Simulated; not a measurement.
# In2Se4Hg, PBE: a self-consistent calculation at fixed positions

Program: an electronic-structure code (development build), plane waves with its own PAW datasets. The cell is a crystal's, with a point defect. It was generated, and needn't be a real material.

## Input

Lengths are in Å, energies in eV and positions fractional. Keys for the starting density, mixing and convergence are left out.

```yaml
crystal:
  lattice:
    - [0.009151, 5.852161, -0.022983]
    - [5.90091, 0.009151, 0.004115]
    - [2.950819, 2.954181, -6.011772]
  atoms:
    - { symbol: In, position: [0.356905, 0.36209, 0.740762] }
    - { symbol: Se, position: [0.543427, 0.083967, 0.279088] }
    - { symbol: Se, position: [0.88281, 0.818515, 0.729127] }
    - { symbol: Se, position: [0.13476, 0.632851, 0.287734] }
    - { symbol: Hg, position: [0.035879, 0.989704, 0.997952] }
    - { symbol: Se, position: [0.71428, 0.274379, 0.496142] }
    - { symbol: In, position: [0.49893, 0.494024, 0.988458] }
kpoints:
  mp_grid: { grid: [4, 4, 3], shift: [0.0, 0.0, 0.0] }
magnetization:
  spin_polarized: false
scf:
  occupations: { method: fermi_dirac }
  lower_state_search: "off"
hamiltonian:
  pseudopotentials: { kind: paw }
  xc: pbe
basis:
  ecutwfc: 420
```

## Result

- Free energy: -46883.8761 eV per cell, -6697.6966 eV per atom (its zero depends on the PAW datasets)
- Energy extrapolated to zero smearing: -46883.8051 eV per cell
- Valence electrons: 110
- k-points at the start of the run: 26
- Spin: not polarised

Electrons near each atom are the smooth valence density's integral over a sphere (radii in Å: In 1.40, Se 1.40, Hg 1.40). The spheres may overlap, only waves up to 11 Å⁻¹ are summed, and the values aren't ionic charges.

| Atom | Electrons |
|---|---|
| In 1 | 11.75 |
| Se 2 | 14.83 |
| Se 3 | 14.91 |
| Se 4 | 14.86 |
| Hg 5 | 18.69 |
| Se 6 | 14.93 |
| In 7 | 11.60 |

Long-wave Fourier components of the smooth valence density, as the integral over the cell of the density times exp(-iG·r), in electrons:

| h k l | d, Å | Re | Im |
|---|---|---|---|
| 0 0 1 | 6.002 | 5.77 | -2.07 |
| 0 1 0 | 5.299 | 5.93 | -5.08 |
| 0 1 1 | 5.293 | 6.34 | 7.70 |
| 1 0 1 | 5.277 | 1.25 | -8.85 |
| 1 0 0 | 5.244 | 2.48 | 4.08 |
| 1 1 1 | 4.162 | 13.8 | -7.49 |
| 1 -1 0 | 4.149 | 8.32 | -17.3 |
| 1 1 2 | 3.427 | 40.5 | -37.3 |
| 1 -1 1 | 3.423 | 36.8 | 44.0 |
| 1 1 0 | 3.413 | 21.5 | 38.3 |
| 1 -1 -1 | 3.402 | 33.6 | -41.2 |
| 1 0 2 | 3.315 | 6.63 | 8.62 |
| 0 1 -1 | 3.314 | 8.54 | 13.0 |
| 0 1 2 | 3.310 | 2.52 | -18.4 |

This state isn't known to be the ground state.
